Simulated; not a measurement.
# H10Hf6, LDA: a self-consistent calculation at fixed positions

Program: an electronic-structure code (development build), plane waves with its own PAW datasets. The cell is a known structure type with other elements put in, at an estimated volume, with no exact symmetry. It was generated, and needn't be a real material.

## Input

Lengths are in Å, energies in eV and positions fractional. Keys for the starting density, mixing and convergence are left out.

```yaml
crystal:
  lattice:
    - [5.08222059, -0.03446718, -0.05122765]
    - [-0.06627759, 9.94787541, 0.12910281]
    - [-0.03901744, 0.05113565, 3.90089125]
  atoms:
    - { symbol: H, position: [0.30451, 0.379998, 0.507976] }
    - { symbol: H, position: [0.698059, 0.614243, 0.500631] }
    - { symbol: H, position: [0.800226, 0.114243, 0.500909] }
    - { symbol: H, position: [0.190741, 0.883259, 0.508059] }
    - { symbol: Hf, position: [0.003126, 0.998692, 0.006093] }
    - { symbol: Hf, position: [0.506855, 0.497422, 0.002309] }
    - { symbol: Hf, position: [0.355834, 0.132152, 0.508094] }
    - { symbol: Hf, position: [0.643873, 0.873419, 0.492652] }
    - { symbol: Hf, position: [0.851536, 0.369288, 0.508384] }
    - { symbol: Hf, position: [0.148705, 0.62951, 0.506651] }
    - { symbol: H, position: [0.00158, 0.499978, 0.993715] }
    - { symbol: H, position: [0.49968, 0.999011, 0.99875] }
    - { symbol: H, position: [0.117516, 0.230807, 0.001194] }
    - { symbol: H, position: [0.882106, 0.773218, 0.010139] }
    - { symbol: H, position: [0.621273, 0.270233, 0.996515] }
    - { symbol: H, position: [0.383011, 0.728519, 0.007287] }
kpoints:
  mp_grid: { grid: [4, 2, 5], shift: [0.5, 0.5, 0.5] }
magnetization:
  spin_polarized: false
scf:
  occupations: { method: fermi_dirac }
  lower_state_search: "off"
hamiltonian:
  pseudopotentials: { kind: paw }
  xc: lda
basis:
  ecutwfc: 420
```

## Result

- Free energy: -93013.5471 eV per cell, -5813.3467 eV per atom (its zero depends on the PAW datasets)
- Energy extrapolated to zero smearing: -93013.4034 eV per cell
- Valence electrons: 166
- k-points at the start of the run: 20
- Spin: not polarised

Electrons near each atom are the smooth valence density's integral over a sphere (radii in Å: H 0.66, Hf 1.40). The spheres may overlap, only waves up to 11 Å⁻¹ are summed, and the values aren't ionic charges.

| Atom | Electrons |
|---|---|
| H 1 | 0.56 |
| H 2 | 0.56 |
| H 3 | 0.56 |
| H 4 | 0.56 |
| Hf 5 | 24.01 |
| Hf 6 | 24.00 |
| Hf 7 | 23.91 |
| Hf 8 | 23.91 |
| Hf 9 | 23.93 |
| Hf 10 | 23.89 |
| H 11 | 0.56 |
| H 12 | 0.56 |
| H 13 | 0.54 |
| H 14 | 0.55 |
| H 15 | 0.55 |
| H 16 | 0.54 |

Long-wave Fourier components of the smooth valence density, as its integral over the cell times exp(-iG·r), in electrons:

| h k l | d, Å | Re | Im |
|---|---|---|---|
| 0 1 0 | 9.945 | 0.19 | -0.94 |
| 1 0 0 | 5.081 | -0.97 | 0.51 |
| 0 2 0 | 4.972 | 37.7 | 1.20 |
| 1 -1 0 | 4.549 | 6.06 | -1.57 |
| 1 1 0 | 4.501 | 7.38 | -0.05 |
| 0 0 1 | 3.899 | -38.6 | 0.98 |
| 0 1 1 | 3.663 | 1.49 | -1.30 |
| 0 1 -1 | 3.599 | -1.75 | 2.14 |
| 1 -2 0 | 3.577 | 59.0 | 1.63 |
| 1 2 0 | 3.531 | -58.9 | 1.03 |
| 0 3 0 | 3.315 | 0.41 | 1.42 |
| 1 0 -1 | 3.123 | -0.46 | -0.07 |
| 0 2 1 | 3.108 | 39.5 | -0.16 |
| 1 0 1 | 3.064 | 2.08 | 0.96 |

This state isn't known to be the ground state.
